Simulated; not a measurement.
# W, LDA with spin-orbit coupling: a self-consistent calculation at fixed positions

Program: an electronic-structure code (development build), plane waves with its own PAW datasets. The cell matches entry 9006486 of the Crystallography Open Database, at 0.970 times its volume per atom.

## Input

Lengths are in Å, energies in eV and positions fractional. Keys for the starting density, mixing and convergence are left out.

```yaml
crystal:
  lattice:
    - [-1.56643414, 1.56643414, 1.56643414]
    - [1.56643414, -1.56643414, 1.56643414]
    - [1.56643414, 1.56643414, -1.56643414]
  atoms:
    - { symbol: W, position: [0.0, 0.0, 0.0], spin: 1, spin_axis: [0.57735, 0.57735, -0.57735] }
kpoints:
  mp_grid: { grid: [8, 8, 8], shift: [0.5, 0.5, 0.5] }
magnetization:
  noncollinear: true
  spin_orbit: true
scf:
  occupations: { method: fermi_dirac }
hamiltonian:
  pseudopotentials: { kind: paw_fr }
  xc: lda
basis:
  ecutwfc: 420
```

## Result

- Free energy: -10153.5380 eV per cell, -10153.5380 eV per atom (its zero depends on the PAW datasets)
- Energy extrapolated to zero smearing: -10153.5252 eV per cell
- Valence electrons: 14
- k-points at the start of the run: 60
- Spin: spinor wavefunctions, with every site's spin moment under 0.01 μB

Electrons near each atom are the smooth valence density's integral over a sphere (radii in Å: W 1.40). The spheres may overlap, only waves up to 11 Å⁻¹ are summed, and the values aren't ionic charges.

| Atom | Electrons |
|---|---|
| W 1 | 12.79 |

Long-wave Fourier components of the smooth valence density, as its integral over the cell times exp(-iG·r), in electrons:

| h k l | d, Å | Re | Im |
|---|---|---|---|
| 0 0 1 | 2.215 | 4.71 | 0.00 |
| 0 1 0 | 2.215 | 4.71 | 0.00 |
| 0 1 -1 | 2.215 | 4.71 | 0.00 |
| 1 0 0 | 2.215 | 4.71 | 0.00 |
| 1 0 -1 | 2.215 | 4.71 | 0.00 |
| 1 -1 0 | 2.215 | 4.71 | 0.00 |
| 1 1 -1 | 1.566 | 2.06 | 0.00 |
| 1 -1 1 | 1.566 | 2.06 | 0.00 |
| 1 -1 -1 | 1.566 | 2.06 | 0.00 |
| 0 1 1 | 1.279 | 0.94 | 0.00 |
| 0 1 -2 | 1.279 | 0.94 | 0.00 |
| 0 2 -1 | 1.279 | 0.94 | 0.00 |
| 1 0 1 | 1.279 | 0.94 | 0.00 |
| 1 0 -2 | 1.279 | 0.94 | 0.00 |

This state isn't known to be the ground state.
